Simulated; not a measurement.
# Al4Br8Cr2, r2SCAN: a self-consistent calculation at fixed positions

Program: an electronic-structure code (development build), plane waves with its own PAW datasets. The cell is a known structure type with other elements put in, then strained and with its atoms displaced. It was generated, and needn't be a real material.

## Input

Lengths are in Å, energies in eV and positions fractional. Keys for the starting density, mixing and convergence are left out.

```yaml
crystal:
  lattice:
    - [3.961765, 0.019246, 0.006704]
    - [0.056605, 11.832399, -0.109124]
    - [-0.289187, -0.066947, 6.867603]
  atoms:
    - { symbol: Al, position: [0.514847, 0.185122, 0.427087] }
    - { symbol: Al, position: [0.432959, 0.680983, 0.071495] }
    - { symbol: Al, position: [0.527637, 0.825894, 0.620435] }
    - { symbol: Al, position: [0.499321, 0.338045, 0.874803] }
    - { symbol: Br, position: [0.92899, 0.201183, 0.087949] }
    - { symbol: Br, position: [0.008716, 0.694337, 0.344566] }
    - { symbol: Br, position: [0.995743, 0.803537, 0.827565] }
    - { symbol: Br, position: [0.899228, 0.308268, 0.63077] }
    - { symbol: Cr, position: [0.036405, 0.995795, 0.994338] }
    - { symbol: Cr, position: [0.961477, 0.500221, 0.463804] }
    - { symbol: Br, position: [0.467879, 0.946557, 0.240278] }
    - { symbol: Br, position: [0.536774, 0.44051, 0.232763] }
    - { symbol: Br, position: [0.613685, 0.058661, 0.747259] }
    - { symbol: Br, position: [0.334713, 0.544808, 0.733936] }
kpoints:
  mp_grid: { grid: [5, 2, 3], shift: [0.5, 0.5, 0.5] }
magnetization:
  spin_polarized: false
scf:
  occupations: { method: fermi_dirac }
  lower_state_search: "off"
hamiltonian:
  pseudopotentials: { kind: paw }
  xc: r2scan
basis:
  ecutwfc: 500
```

## Result

- Free energy: -31267.3399 eV per cell, -2233.3814 eV per atom (its zero depends on the PAW datasets)
- Energy extrapolated to zero smearing: -31267.1312 eV per cell
- Valence electrons: 96
- k-points at the start of the run: 15
- Spin: not polarised

Electrons near each atom are the smooth valence density's integral over a sphere (radii in Å: Al 1.40, Br 1.40, Cr 1.40). The spheres may overlap, only waves up to 11 Å⁻¹ are summed, and the values aren't ionic charges.

| Atom | Electrons |
|---|---|
| Al 1 | 1.80 |
| Al 2 | 1.79 |
| Al 3 | 1.97 |
| Al 4 | 1.95 |
| Br 5 | 6.17 |
| Br 6 | 6.20 |
| Br 7 | 6.31 |
| Br 8 | 6.30 |
| Cr 9 | 13.20 |
| Cr 10 | 13.33 |
| Br 11 | 6.15 |
| Br 12 | 6.21 |
| Br 13 | 6.20 |
| Br 14 | 6.22 |

Long-wave Fourier components of the smooth valence density, as its integral over the cell times exp(-iG·r), in electrons:

| h k l | d, Å | Re | Im |
|---|---|---|---|
| 0 1 0 | 11.830 | -0.77 | -0.37 |
| 0 0 1 | 6.867 | 1.07 | 0.07 |
| 0 1 -1 | 5.988 | 25.8 | -4.46 |
| 0 2 0 | 5.915 | 20.3 | 1.89 |
| 0 1 1 | 5.891 | 27.6 | 3.03 |
| 0 2 -1 | 4.524 | -0.57 | 2.84 |
| 0 2 1 | 4.441 | 0.47 | -2.70 |
| 1 0 0 | 3.958 | 18.9 | 3.24 |
| 0 3 0 | 3.943 | -0.03 | 0.08 |
| 1 1 0 | 3.764 | 5.60 | 1.22 |
| 1 -1 0 | 3.744 | -7.55 | -2.78 |
| 1 0 -1 | 3.491 | 0.12 | -5.48 |
| 0 3 -1 | 3.448 | 14.2 | 0.73 |
| 0 0 2 | 3.434 | 4.28 | 2.71 |

This state isn't known to be the ground state.
